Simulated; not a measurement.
# Re4Ca2, PBE: a self-consistent calculation at fixed positions

Program: an electronic-structure code (development build), plane waves with its own PAW datasets. The cell is a known structure type with other elements put in, at an estimated volume. It was generated, and needn't be a real material.

## Input

Lengths are in Å, energies in eV and positions fractional. Keys for the starting density, mixing and convergence are left out.

```yaml
crystal:
  lattice:
    - [0.0, 3.770104, 3.770104]
    - [3.770104, 0.0, 3.770104]
    - [3.770104, 3.770104, 0.0]
  atoms:
    - { symbol: Re, position: [0.625, 0.625, 0.625] }
    - { symbol: Re, position: [0.125, 0.625, 0.625] }
    - { symbol: Re, position: [0.625, 0.625, 0.125] }
    - { symbol: Re, position: [0.625, 0.125, 0.625] }
    - { symbol: Ca, position: [0.0, 0.0, 0.0] }
    - { symbol: Ca, position: [0.25, 0.25, 0.25] }
kpoints:
  mp_grid: { grid: [4, 4, 4], shift: [0.0, 0.0, 0.0] }
magnetization:
  spin_polarized: false
scf:
  occupations: { method: cold, width: 0.0495 }
  lower_state_search: "off"
hamiltonian:
  pseudopotentials: { kind: paw }
  xc: pbe
basis:
  ecutwfc: 420
```

## Result

- Free energy: -47104.2007 eV per cell, -7850.7001 eV per atom (its zero depends on the PAW datasets)
- Energy extrapolated to zero smearing: -47104.1988 eV per cell
- Valence electrons: 80
- k-points at the start of the run: 8
- Spin: not polarised

Electrons near each atom are the smooth valence density's integral over a sphere (radii in Å: Re 1.40, Ca 1.40). The spheres may overlap, only waves up to 11 Å⁻¹ are summed, and the values aren't ionic charges.

| Atom | Electrons |
|---|---|
| Re 1 | 13.82 |
| Re 2 | 13.82 |
| Re 3 | 13.82 |
| Re 4 | 13.82 |
| Ca 5 | 8.75 |
| Ca 6 | 8.75 |

Long-wave Fourier components of the smooth valence density, as its integral over the cell times exp(-iG·r), in electrons:

| h k l | d, Å | Re | Im |
|---|---|---|---|
| 0 1 0 | 4.353 | -8.33 | 8.33 |
| 1 0 0 | 4.353 | -8.33 | 8.33 |
| 1 1 1 | 4.353 | -8.33 | -8.33 |
| 0 0 1 | 4.353 | -8.33 | 8.33 |
| 1 1 2 | 2.666 | 10.1 | 0.00 |
| 1 -1 0 | 2.666 | 10.1 | 0.00 |
| 0 1 -1 | 2.666 | 10.1 | 0.00 |
| 1 0 -1 | 2.666 | 10.1 | 0.00 |
| 1 2 1 | 2.666 | 10.1 | 0.00 |
| 2 1 1 | 2.666 | 10.1 | 0.00 |
| 0 1 2 | 2.273 | 12.2 | 12.2 |
| 0 2 1 | 2.273 | 12.2 | 12.2 |
| 1 0 2 | 2.273 | 12.2 | 12.2 |
| 1 2 2 | 2.273 | 12.2 | -12.2 |

This state isn't known to be the ground state.
